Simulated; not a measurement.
# Cl4F12, PBE: a self-consistent calculation at fixed positions

Program: an electronic-structure code (development build), plane waves with its own PAW datasets. The cell is disordered. It was generated, and needn't be a real material.

## Input

Lengths are in Å, energies in eV and positions fractional. Keys for the starting density, mixing and convergence are left out.

```yaml
crystal:
  lattice:
    - [6.20039, 1.068488, 1.119882]
    - [0.806087, 5.707927, -1.220755]
    - [0.854293, -0.124781, 8.049]
  atoms:
    - { symbol: Cl, position: [0.704984, 0.893333, 0.844002] }
    - { symbol: Cl, position: [0.576878, 0.250163, 0.549865] }
    - { symbol: Cl, position: [0.664631, 0.702867, 0.464337] }
    - { symbol: Cl, position: [0.065834, 0.965351, 0.523791] }
    - { symbol: F, position: [0.236126, 0.673589, 0.698834] }
    - { symbol: F, position: [0.049568, 0.941153, 0.982621] }
    - { symbol: F, position: [0.00428, 0.468932, 0.583869] }
    - { symbol: F, position: [0.31004, 0.28768, 0.973188] }
    - { symbol: F, position: [0.0962, 0.377487, 0.274274] }
    - { symbol: F, position: [0.027307, 0.474438, 0.867477] }
    - { symbol: F, position: [0.451091, 0.453715, 0.276718] }
    - { symbol: F, position: [0.765328, 0.817087, 0.150289] }
    - { symbol: F, position: [0.843552, 0.358052, 0.114376] }
    - { symbol: F, position: [0.129484, 0.718824, 0.17895] }
    - { symbol: F, position: [0.391923, 0.084106, 0.302443] }
    - { symbol: F, position: [0.427089, 0.611172, 0.902791] }
kpoints:
  mp_grid: { grid: [3, 4, 3], shift: [0.0, 0.5, 0.0] }
magnetization:
  spin_polarized: false
scf:
  occupations: { method: fermi_dirac }
  lower_state_search: "off"
hamiltonian:
  pseudopotentials: { kind: paw }
  xc: pbe
basis:
  ecutwfc: 420
```

## Result

- Free energy: -13972.3083 eV per cell, -873.2693 eV per atom (its zero depends on the PAW datasets)
- Energy extrapolated to zero smearing: -13971.6379 eV per cell
- Valence electrons: 112
- k-points at the start of the run: 18
- Spin: not polarised

Electrons near each atom are the smooth valence density's integral over a sphere (radii in Å: Cl 1.28, F 0.96). The spheres may overlap, only waves up to 11 Å⁻¹ are summed, and the values aren't ionic charges.

| Atom | Electrons |
|---|---|
| Cl 1 | 5.63 |
| Cl 2 | 5.69 |
| Cl 3 | 5.68 |
| Cl 4 | 5.67 |
| F 5 | 6.34 |
| F 6 | 6.29 |
| F 7 | 6.35 |
| F 8 | 6.30 |
| F 9 | 6.29 |
| F 10 | 6.30 |
| F 11 | 6.32 |
| F 12 | 6.31 |
| F 13 | 6.29 |
| F 14 | 6.29 |
| F 15 | 6.32 |
| F 16 | 6.31 |

Long-wave Fourier components of the smooth valence density, as its integral over the cell times exp(-iG·r), in electrons:

| h k l | d, Å | Re | Im |
|---|---|---|---|
| 0 0 1 | 7.430 | 8.61 | -8.61 |
| 1 0 0 | 5.792 | 9.93 | -10.8 |
| 1 0 1 | 5.605 | 7.08 | 0.07 |
| 0 1 0 | 5.433 | -16.0 | 5.51 |
| 0 1 -1 | 5.184 | 6.98 | 4.84 |
| 1 1 0 | 4.855 | -7.27 | 11.4 |
| 1 1 1 | 4.109 | -0.15 | 9.56 |
| 1 1 -1 | 4.021 | 3.55 | -2.32 |
| 1 0 -1 | 3.952 | 3.65 | -5.06 |
| 0 1 1 | 3.870 | -7.86 | 1.11 |
| 1 0 2 | 3.778 | 12.9 | -7.25 |
| 1 -1 1 | 3.722 | -2.15 | -1.04 |
| 0 0 2 | 3.715 | 0.09 | -0.78 |
| 0 1 -2 | 3.610 | 5.23 | -5.42 |

This state isn't known to be the ground state.
